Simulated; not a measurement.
# B2Cu4Se8Cd2, PBE: a self-consistent calculation at fixed positions

Program: an electronic-structure code (development build), plane waves with its own PAW datasets. The cell is a slab in vacuum. It was generated, and needn't be a real material.

## Input

Lengths are in Å, energies in eV and positions fractional. Keys for the starting density, mixing and convergence are left out.

```yaml
crystal:
  lattice:
    - [5.812598, 0.0, 0.0]
    - [0.250768, -5.706183, 0.0]
    - [0.0, 0.0, 28.54660422]
  atoms:
    - { symbol: B, position: [0.971166, 0.994065, 0.48391366] }
    - { symbol: B, position: [0.442212, 0.429911, 0.66450219] }
    - { symbol: Cu, position: [0.92673, 0.413412, 0.38176866] }
    - { symbol: Cu, position: [0.559146, 0.942971, 0.57796158] }
    - { symbol: Cu, position: [0.408025, 0.931336, 0.39629296] }
    - { symbol: Cu, position: [0.003686, 0.440438, 0.5756429] }
    - { symbol: Se, position: [0.709714, 0.673154, 0.42749081] }
    - { symbol: Se, position: [0.252453, 0.252798, 0.62309138] }
    - { symbol: Se, position: [0.18921, 0.69414, 0.33057937] }
    - { symbol: Se, position: [0.785766, 0.171665, 0.52912497] }
    - { symbol: Se, position: [0.190169, 0.181463, 0.42190494] }
    - { symbol: Se, position: [0.779483, 0.717333, 0.61393219] }
    - { symbol: Se, position: [0.681253, 0.225589, 0.33699503] }
    - { symbol: Se, position: [0.226767, 0.7406, 0.52892987] }
    - { symbol: Cd, position: [0.450097, 0.448263, 0.47657257] }
    - { symbol: Cd, position: [0.029273, 0.026195, 0.66942064] }
kpoints:
  mp_grid: { grid: [3, 3, 1], shift: [0.5, 0.5, 0.0] }
magnetization:
  spin_polarized: false
scf:
  occupations: { method: fermi_dirac }
hamiltonian:
  pseudopotentials: { kind: paw }
  xc: pbe
basis:
  ecutwfc: 420
```

## Result

- Free energy: -87065.9601 eV per cell, -5441.6225 eV per atom (its zero depends on the PAW datasets)
- Energy extrapolated to zero smearing: -87065.7441 eV per cell
- Valence electrons: 250
- k-points at the start of the run: 5
- Spin: not polarised

Electrons near each atom are the smooth valence density's integral over a sphere (radii in Å: B 1.15, Cu 1.40, Se 1.40, Cd 1.40). The spheres may overlap, only waves up to 11 Å⁻¹ are summed, and the values aren't ionic charges.

| Atom | Electrons |
|---|---|
| B 1 | 2.39 |
| B 2 | 2.32 |
| Cu 3 | 18.76 |
| Cu 4 | 18.81 |
| Cu 5 | 18.81 |
| Cu 6 | 18.77 |
| Se 7 | 15.03 |
| Se 8 | 15.46 |
| Se 9 | 14.62 |
| Se 10 | 15.24 |
| Se 11 | 15.37 |
| Se 12 | 15.27 |
| Se 13 | 14.75 |
| Se 14 | 14.97 |
| Cd 15 | 18.80 |
| Cd 16 | 18.72 |

Long-wave Fourier components of the smooth valence density, as its integral over the cell times exp(-iG·r), in electrons:

| h k l | d, Å | Re | Im |
|---|---|---|---|
| 0 0 1 | 28.547 | -195 | -4.76 |
| 0 0 2 | 14.273 | 72.3 | 3.34 |
| 0 0 3 | 9.515 | 34.1 | 4.61 |
| 0 0 4 | 7.137 | -68.8 | -13.5 |
| 1 0 0 | 5.807 | 11.3 | -4.93 |
| 0 0 5 | 5.709 | 44.3 | 17.1 |
| 0 1 0 | 5.706 | 1.02 | -10.8 |
| 1 0 1 | 5.691 | -2.42 | 18.3 |
| 1 0 -1 | 5.691 | -1.27 | -13.7 |
| 0 1 1 | 5.596 | 4.29 | 24.7 |
| 0 1 -1 | 5.596 | 3.40 | -10.4 |
| 1 0 2 | 5.379 | -13.1 | -17.3 |
| 1 0 -2 | 5.379 | -21.0 | 21.7 |
| 0 1 2 | 5.298 | -10.7 | -17.5 |

This state isn't known to be the ground state.
